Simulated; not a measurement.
# RbH, r2SCAN: a self-consistent calculation at fixed positions

Program: an electronic-structure code (development build), plane waves with its own PAW datasets. The cell is a known structure type with other elements put in, at an estimated volume. It was generated, and needn't be a real material.

## Input

Lengths are in Å, energies in eV and positions fractional. Keys for the starting density, mixing and convergence are left out.

```yaml
crystal:
  lattice:
    - [0.0, 3.159397, 3.159397]
    - [3.159397, 0.0, 3.159397]
    - [3.159397, 3.159397, 0.0]
  atoms:
    - { symbol: Rb, position: [0.0, 0.0, 0.0] }
    - { symbol: H, position: [0.5, 0.5, 0.5] }
kpoints:
  mp_grid: { grid: [5, 5, 5], shift: [0.0, 0.0, 0.0] }
magnetization:
  spin_polarized: false
scf:
  occupations: { method: fermi_dirac }
  lower_state_search: "off"
hamiltonian:
  pseudopotentials: { kind: paw }
  xc: r2scan
basis:
  ecutwfc: 500
```

## Result

- Free energy: -3294.4126 eV per cell, -1647.2063 eV per atom (its zero depends on the PAW datasets)
- Energy extrapolated to zero smearing: -3294.4126 eV per cell
- Valence electrons: 10
- k-points at the start of the run: 10
- Spin: not polarised

Electrons near each atom are the smooth valence density's integral over a sphere (radii in Å: Rb 1.40, H 0.66). The spheres may overlap, only waves up to 11 Å⁻¹ are summed, and the values aren't ionic charges.

| Atom | Electrons |
|---|---|
| Rb 1 | 7.45 |
| H 2 | 0.59 |

Long-wave Fourier components of the smooth valence density, as its integral over the cell times exp(-iG·r), in electrons:

| h k l | d, Å | Re | Im |
|---|---|---|---|
| 0 0 1 | 3.648 | 4.17 | 0.00 |
| 0 1 0 | 3.648 | 4.17 | 0.00 |
| 1 0 0 | 3.648 | 4.17 | 0.00 |
| 1 1 1 | 3.648 | 4.17 | 0.00 |
| 0 1 1 | 3.159 | 5.37 | 0.00 |
| 1 0 1 | 3.159 | 5.37 | 0.00 |
| 1 1 0 | 3.159 | 5.37 | 0.00 |
| 0 1 -1 | 2.234 | 3.01 | 0.00 |
| 1 0 -1 | 2.234 | 3.01 | 0.00 |
| 1 1 2 | 2.234 | 3.01 | 0.00 |
| 1 2 1 | 2.234 | 3.01 | 0.00 |
| 1 -1 0 | 2.234 | 3.01 | 0.00 |
| 2 1 1 | 2.234 | 3.01 | 0.00 |
| 0 1 2 | 1.905 | 1.20 | 0.00 |

This state isn't known to be the ground state.
